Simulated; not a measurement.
# AuDy2Si4Al6, r2SCAN: a self-consistent calculation at fixed positions

Program: an electronic-structure code (development build), plane waves with its own PAW datasets. The cell matches entry 4312600 of the Crystallography Open Database, at 0.982 times its volume per atom.

## Input

Lengths are in Å, energies in eV and positions fractional. Keys for the starting density, mixing and convergence are left out.

```yaml
crystal:
  lattice:
    - [2.08261121, 1.20239845, 16.66314619]
    - [-2.08261121, 1.20239845, 16.66314619]
    - [0.0, -2.40479689, 16.66314619]
  atoms:
    - { symbol: Au, position: [0.0, 0.0, 0.0] }
    - { symbol: Dy, position: [0.43427, 0.43437, 0.43427], spin: 5.0 }
    - { symbol: Dy, position: [0.56573, 0.56563, 0.56573], spin: 5.0 }
    - { symbol: Si, position: [0.135, 0.135, 0.135] }
    - { symbol: Si, position: [0.865, 0.865, 0.865] }
    - { symbol: Si, position: [0.73423, 0.73413, 0.73423] }
    - { symbol: Si, position: [0.26577, 0.26587, 0.26577] }
    - { symbol: Al, position: [0.68283, 0.68273, 0.68283] }
    - { symbol: Al, position: [0.31717, 0.31727, 0.31717] }
    - { symbol: Al, position: [0.0517, 0.0517, 0.0517] }
    - { symbol: Al, position: [0.9483, 0.9483, 0.9483] }
    - { symbol: Al, position: [0.81459, 0.81449, 0.81459] }
    - { symbol: Al, position: [0.18541, 0.18551, 0.18541] }
kpoints:
  mp_grid: { grid: [5, 5, 5], shift: [0.0, 0.0, 0.0] }
magnetization:
  spin_polarized: true
scf:
  occupations: { method: fermi_dirac }
hamiltonian:
  pseudopotentials: { kind: paw }
  xc: r2scan
basis:
  ecutwfc: 500
```

## Result

- Free energy: -40204.5090 eV per cell, -3092.6545 eV per atom (its zero depends on the PAW datasets)
- Energy extrapolated to zero smearing: -40204.3632 eV per cell
- Valence electrons: 93
- k-points at the start of the run: 39
- Spin: collinear
- Total spin moment of the cell: about 9.2 μB

Electrons near each atom are the smooth valence density's integral over a sphere (radii in Å: Au 1.40, Dy 1.40, Si 1.40, Al 1.40). The spheres may overlap, only waves up to 11 Å⁻¹ are summed, and the values aren't ionic charges. The spin moments are the program's own, from other spheres that don't overlap.

| Atom | Electrons | Spin moment, μB |
|---|---|---|
| Au 1 | 18.37 | 0.00 |
| Dy 2 | 17.85 | 4.65 |
| Dy 3 | 17.85 | 4.65 |
| Si 4 | 3.60 | -0.01 |
| Si 5 | 3.60 | -0.01 |
| Si 6 | 3.55 | -0.01 |
| Si 7 | 3.55 | -0.01 |
| Al 8 | 2.32 | 0.00 |
| Al 9 | 2.32 | 0.00 |
| Al 10 | 2.16 | -0.01 |
| Al 11 | 2.16 | -0.01 |
| Al 12 | 2.21 | -0.01 |
| Al 13 | 2.21 | -0.01 |

Long-wave Fourier components of the smooth valence density, as its integral over the cell times exp(-iG·r), in electrons:

| h k l | d, Å | Re | Im |
|---|---|---|---|
| 1 1 1 | 16.663 | 5.06 | 0.00 |
| 2 2 2 | 8.332 | -8.67 | 0.00 |
| 3 3 3 | 5.554 | 38.6 | 0.00 |
| 4 4 4 | 4.166 | 19.8 | 0.00 |
| 0 0 1 | 3.598 | -8.75 | 0.00 |
| 1 0 0 | 3.598 | -8.75 | 0.00 |
| 0 1 0 | 3.598 | -8.77 | 0.00 |
| 1 1 0 | 3.570 | 27.7 | 0.00 |
| 0 1 1 | 3.570 | 27.7 | 0.00 |
| 1 0 1 | 3.570 | 27.6 | 0.00 |
| 1 1 2 | 3.466 | 10.9 | 0.00 |
| 2 1 1 | 3.466 | 10.9 | 0.00 |
| 1 2 1 | 3.466 | 10.9 | 0.00 |
| 2 2 1 | 3.393 | 22.9 | 0.00 |

This state isn't known to be the ground state. An open f shell has many self-consistent states, and a run often ends in a higher one.
